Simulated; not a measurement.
# Yb2C2N5H6, PBE: a self-consistent calculation at fixed positions

Program: an electronic-structure code (development build), plane waves with its own PAW datasets. The cell is a crystal's, with a point defect. It was generated, and needn't be a real material.

## Input

Lengths are in Å, energies in eV and positions fractional. Keys for the starting density, mixing and convergence are left out.

```yaml
crystal:
  lattice:
    - [2.669359, 4.741681, 0.046559]
    - [-2.666817, 4.740207, 0.133147]
    - [-0.109814, 0.131583, 6.89974]
  atoms:
    - { symbol: Yb, position: [0.997477, 0.998369, 0.998429] }
    - { symbol: Yb, position: [0.0074, 0.997716, 0.499154] }
    - { symbol: C, position: [0.331907, 0.33265, 0.252921] }
    - { symbol: C, position: [0.669356, 0.664683, 0.754004] }
    - { symbol: "N", position: [0.319118, 0.082018, 0.25004] }
    - { symbol: "N", position: [0.922896, 0.401127, 0.74711] }
    - { symbol: "N", position: [0.602479, 0.319132, 0.249265] }
    - { symbol: "N", position: [0.082674, 0.600616, 0.249088] }
    - { symbol: "N", position: [0.398787, 0.688776, 0.749437] }
    - { symbol: H, position: [0.531355, 0.910055, 0.252955] }
    - { symbol: H, position: [0.087424, 0.43949, 0.748442] }
    - { symbol: H, position: [0.563709, 0.531933, 0.25093] }
    - { symbol: H, position: [0.474774, 0.086731, 0.751389] }
    - { symbol: H, position: [0.908297, 0.56324, 0.248965] }
    - { symbol: H, position: [0.437, 0.473678, 0.752212] }
kpoints:
  mp_grid: { grid: [4, 4, 3], shift: [0.5, 0.5, 0.0] }
magnetization:
  spin_polarized: false
scf:
  occupations: { method: fermi_dirac }
  lower_state_search: "off"
hamiltonian:
  pseudopotentials: { kind: paw }
  xc: pbe
basis:
  ecutwfc: 420
```

## Result

- Free energy: -30110.0261 eV per cell, -2007.3351 eV per atom (its zero depends on the PAW datasets)
- Energy extrapolated to zero smearing: -30109.9466 eV per cell
- Valence electrons: 87
- k-points at the start of the run: 24
- Spin: not polarised

Electrons near each atom are the smooth valence density's integral over a sphere (radii in Å: Yb 1.40, C 1.06, N 1.02, H 0.66). The spheres may overlap, only waves up to 11 Å⁻¹ are summed, and the values aren't ionic charges.

| Atom | Electrons |
|---|---|
| Yb 1 | 21.96 |
| Yb 2 | 21.97 |
| C 3 | 4.82 |
| C 4 | 4.35 |
| N 5 | 5.28 |
| N 6 | 5.30 |
| N 7 | 5.22 |
| N 8 | 5.29 |
| N 9 | 5.23 |
| H 10 | 0.93 |
| H 11 | 0.96 |
| H 12 | 0.89 |
| H 13 | 0.53 |
| H 14 | 0.89 |
| H 15 | 0.87 |

Long-wave Fourier components of the smooth valence density, as its integral over the cell times exp(-iG·r), in electrons:

| h k l | d, Å | Re | Im |
|---|---|---|---|
| 0 0 1 | 6.893 | -0.03 | -4.32 |
| 1 1 0 | 4.738 | 35.5 | -2.78 |
| 1 0 0 | 4.651 | 33.9 | -4.61 |
| 0 1 0 | 4.646 | 28.8 | -1.63 |
| 1 1 1 | 3.976 | 12.3 | 3.94 |
| 0 1 1 | 3.938 | -7.84 | -3.19 |
| 1 0 -1 | 3.873 | 5.91 | -0.25 |
| 1 0 1 | 3.839 | -5.96 | 2.72 |
| 1 1 -1 | 3.837 | -12.0 | -1.67 |
| 0 1 -1 | 3.772 | 7.66 | 3.23 |
| 0 0 2 | 3.447 | 7.57 | 0.56 |
| 1 1 2 | 2.839 | 34.9 | 2.27 |
| 0 1 2 | 2.832 | 39.7 | 2.48 |
| 1 0 -2 | 2.782 | 35.4 | 2.15 |

This state isn't known to be the ground state.
